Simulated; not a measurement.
# Os4Ho2, r2SCAN: a self-consistent calculation at fixed positions

Program: an electronic-structure code (development build), plane waves with its own PAW datasets. The cell is a known structure type with other elements put in, then strained and with its atoms displaced. It was generated, and needn't be a real material.

## Input

Lengths are in Å, energies in eV and positions fractional. Keys for the starting density, mixing and convergence are left out.

```yaml
crystal:
  lattice:
    - [4.38616, -0.057249, 0.059249]
    - [-2.24266, 3.788272, 0.077019]
    - [0.093715, 0.194773, 6.697777]
  atoms:
    - { symbol: Os, position: [0.312467, 0.641685, 0.43404] }
    - { symbol: Os, position: [0.674703, 0.344604, 0.959577] }
    - { symbol: Os, position: [0.377164, 0.685244, 0.034486] }
    - { symbol: Os, position: [0.624652, 0.287489, 0.550453] }
    - { symbol: Ho, position: [0.003084, 0.022387, 0.229056] }
    - { symbol: Ho, position: [0.017789, 0.990079, 0.741305] }
kpoints:
  mp_grid: { grid: [5, 5, 3], shift: [0.5, 0.5, 0.0] }
magnetization:
  spin_polarized: false
scf:
  occupations: { method: fermi_dirac, width: 0.1015 }
  lower_state_search: standard
hamiltonian:
  pseudopotentials: { kind: paw }
  xc: r2scan
basis:
  ecutwfc: 500
```

## Result

- Free energy: -68244.7069 eV per cell, -11374.1178 eV per atom (its zero depends on the PAW datasets)
- Energy extrapolated to zero smearing: -68244.3311 eV per cell
- Valence electrons: 106
- k-points at the start of the run: 38
- Spin: not polarised

Electrons near each atom are the smooth valence density's integral over a sphere (radii in Å: Os 1.40, Ho 1.40). The spheres may overlap, only waves up to 11 Å⁻¹ are summed, and the values aren't ionic charges.

| Atom | Electrons |
|---|---|
| Os 1 | 14.92 |
| Os 2 | 15.05 |
| Os 3 | 15.09 |
| Os 4 | 14.94 |
| Ho 5 | 19.22 |
| Ho 6 | 19.24 |

Long-wave Fourier components of the smooth valence density, as the integral over the cell of the density times exp(-iG·r), in electrons:

| h k l | d, Å | Re | Im |
|---|---|---|---|
| 0 0 1 | 6.688 | 2.57 | -0.64 |
| 1 -1 0 | 3.832 | 10.5 | 0.10 |
| 0 1 0 | 3.754 | 10.8 | -2.40 |
| 1 0 0 | 3.741 | 5.91 | -2.31 |
| 0 1 1 | 3.357 | 7.20 | 4.29 |
| 0 0 2 | 3.344 | 4.34 | -3.27 |
| 1 0 1 | 3.342 | -8.43 | 3.40 |
| 1 -1 -1 | 3.331 | -12.5 | 1.25 |
| 1 -1 1 | 3.318 | 17.0 | 0.93 |
| 0 1 -1 | 3.195 | -7.28 | 1.25 |
| 1 0 -1 | 3.193 | 7.96 | 3.76 |
| 0 1 2 | 2.572 | -37.6 | -7.95 |
| 1 0 2 | 2.562 | -35.0 | -0.53 |
| 1 -1 -2 | 2.525 | -31.6 | 5.85 |

This state isn't known to be the ground state. Spin polarisation was switched off, and a magnetic state may lie much lower.
